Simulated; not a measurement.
# Cu4Nb2, PBE: a self-consistent calculation at fixed positions

Program: an electronic-structure code (development build), plane waves with its own PAW datasets. The cell is a known structure type with other elements put in, then strained and with its atoms displaced. It was generated, and needn't be a real material.

## Input

Lengths are in Å, energies in eV and positions fractional. Keys for the starting density, mixing and convergence are left out.

```yaml
crystal:
  lattice:
    - [-2.105039, 3.166017, 3.275715]
    - [4.113746, -0.028743, -0.02968]
    - [2.058934, 3.213159, -3.347643]
  atoms:
    - { symbol: Cu, position: [0.213924, 0.154984, 0.886909] }
    - { symbol: Cu, position: [0.617113, 0.164504, 0.287206] }
    - { symbol: Cu, position: [0.787163, 0.83767, 0.106705] }
    - { symbol: Cu, position: [0.387351, 0.822731, 0.714653] }
    - { symbol: Nb, position: [0.787449, 0.538378, 0.712691] }
    - { symbol: Nb, position: [0.208987, 0.45307, 0.291638] }
kpoints:
  mp_grid: { grid: [4, 5, 4], shift: [0.0, 0.5, 0.5] }
magnetization:
  spin_polarized: false
scf:
  occupations: { method: fermi_dirac, width: 0.1084 }
  lower_state_search: "off"
hamiltonian:
  pseudopotentials: { kind: paw }
  xc: pbe
basis:
  ecutwfc: 420
```

## Result

- Free energy: -35603.9768 eV per cell, -5933.9961 eV per atom (its zero depends on the PAW datasets)
- Energy extrapolated to zero smearing: -35603.8686 eV per cell
- Valence electrons: 102
- k-points at the start of the run: 40
- Spin: not polarised

Electrons near each atom are the smooth valence density's integral over a sphere (radii in Å: Cu 1.40, Nb 1.40). The spheres may overlap, only waves up to 11 Å⁻¹ are summed, and the values aren't ionic charges.

| Atom | Electrons |
|---|---|
| Cu 1 | 18.98 |
| Cu 2 | 18.94 |
| Cu 3 | 18.97 |
| Cu 4 | 18.95 |
| Nb 5 | 11.14 |
| Nb 6 | 11.13 |

Long-wave Fourier components of the smooth valence density, as its integral over the cell times exp(-iG·r), in electrons:

| h k l | d, Å | Re | Im |
|---|---|---|---|
| 0 0 1 | 4.637 | 13.6 | 0.63 |
| 1 0 0 | 4.532 | -12.8 | 0.38 |
| 1 -1 -1 | 3.513 | 17.4 | -1.54 |
| 1 -1 0 | 3.480 | 0.46 | 0.80 |
| 0 1 0 | 3.466 | 16.5 | 0.58 |
| 0 1 1 | 3.434 | -0.65 | 0.24 |
| 1 0 -1 | 3.296 | -14.7 | 0.77 |
| 1 0 1 | 3.189 | 33.8 | -0.05 |
| 1 -1 -2 | 2.408 | 18.4 | -0.44 |
| 2 -1 -1 | 2.393 | -19.4 | 0.66 |
| 0 1 -1 | 2.393 | 21.1 | 1.08 |
| 1 -1 1 | 2.376 | 30.4 | -0.24 |
| 2 -1 0 | 2.361 | 30.3 | -1.58 |
| 0 1 2 | 2.361 | 32.0 | 1.46 |

This state isn't known to be the ground state.
